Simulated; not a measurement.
# Ag6H2Tl4, r2SCAN: a self-consistent calculation at fixed positions

Program: an electronic-structure code (development build), plane waves with its own PAW datasets. The cell is a known structure type with other elements put in, at an estimated volume. It was generated, and needn't be a real material.

## Input

Lengths are in Å, energies in eV and positions fractional. Keys for the starting density, mixing and convergence are left out.

```yaml
crystal:
  lattice:
    - [0.0, 4.185143, 0.0]
    - [7.928288, -2.092572, 0.0]
    - [3.606383, 0.0, -7.543998]
  atoms:
    - { symbol: Ag, position: [0.68846, 0.37692, 0.55987] }
    - { symbol: Ag, position: [0.31154, 0.62308, 0.44013] }
    - { symbol: H, position: [0.13545, 0.2709, 0.9526] }
    - { symbol: H, position: [0.86455, 0.7291, 0.0474] }
    - { symbol: Ag, position: [0.59465, 0.1893, 0.35129] }
    - { symbol: Ag, position: [0.40535, 0.8107, 0.64871] }
    - { symbol: Tl, position: [0.51514, 0.03028, 0.78714] }
    - { symbol: Tl, position: [0.48486, 0.96972, 0.21286] }
    - { symbol: Tl, position: [0.20383, 0.40766, 0.29386] }
    - { symbol: Tl, position: [0.79617, 0.59234, 0.70614] }
    - { symbol: Ag, position: [0.05605, 0.1121, 0.60162] }
    - { symbol: Ag, position: [0.94395, 0.8879, 0.39838] }
kpoints:
  mp_grid: { grid: [5, 3, 3], shift: [0.0, 0.0, 0.5] }
magnetization:
  spin_polarized: false
scf:
  occupations: { method: fermi_dirac, width: 0.0989 }
  lower_state_search: "off"
hamiltonian:
  pseudopotentials: { kind: paw }
  xc: r2scan
total_charge: 2
basis:
  ecutwfc: 500
```

## Result

- Free energy: -91500.5251 eV per cell, -7625.0438 eV per atom (its zero depends on the PAW datasets)
- Energy extrapolated to zero smearing: -91500.4513 eV per cell
- Valence electrons: 166
- k-points at the start of the run: 23
- Spin: not polarised

Electrons near each atom are the smooth valence density's integral over a sphere (radii in Å: Ag 1.40, H 0.66, Tl 1.40). The spheres may overlap, only waves up to 11 Å⁻¹ are summed, and the values aren't ionic charges.

| Atom | Electrons |
|---|---|
| Ag 1 | 18.27 |
| Ag 2 | 18.27 |
| H 3 | 0.44 |
| H 4 | 0.44 |
| Ag 5 | 18.28 |
| Ag 6 | 18.28 |
| Tl 7 | 11.46 |
| Tl 8 | 11.46 |
| Tl 9 | 11.40 |
| Tl 10 | 11.40 |
| Ag 11 | 18.29 |
| Ag 12 | 18.29 |

Long-wave Fourier components of the smooth valence density, as its integral over the cell times exp(-iG·r), in electrons:

| h k l | d, Å | Re | Im |
|---|---|---|---|
| 0 0 1 | 7.544 | -81.1 | 0.00 |
| 0 1 0 | 7.153 | 17.7 | 0.00 |
| 0 1 1 | 6.879 | -6.61 | 0.00 |
| 0 1 -1 | 4.340 | 12.1 | 0.00 |
| 0 1 2 | 4.157 | -14.3 | 0.00 |
| 1 0 0 | 4.017 | -19.3 | 0.00 |
| 1 -1 0 | 4.017 | -19.3 | 0.00 |
| 0 2 1 | 3.960 | 20.3 | 0.00 |
| 0 0 2 | 3.772 | -7.08 | 0.00 |
| 1 0 1 | 3.738 | -9.11 | 0.00 |
| 1 -1 -1 | 3.738 | -9.11 | 0.00 |
| 0 2 0 | 3.576 | 4.86 | 0.00 |
| 0 2 2 | 3.440 | -6.11 | 0.00 |
| 1 0 -1 | 3.380 | 5.37 | 0.00 |

This state isn't known to be the ground state.
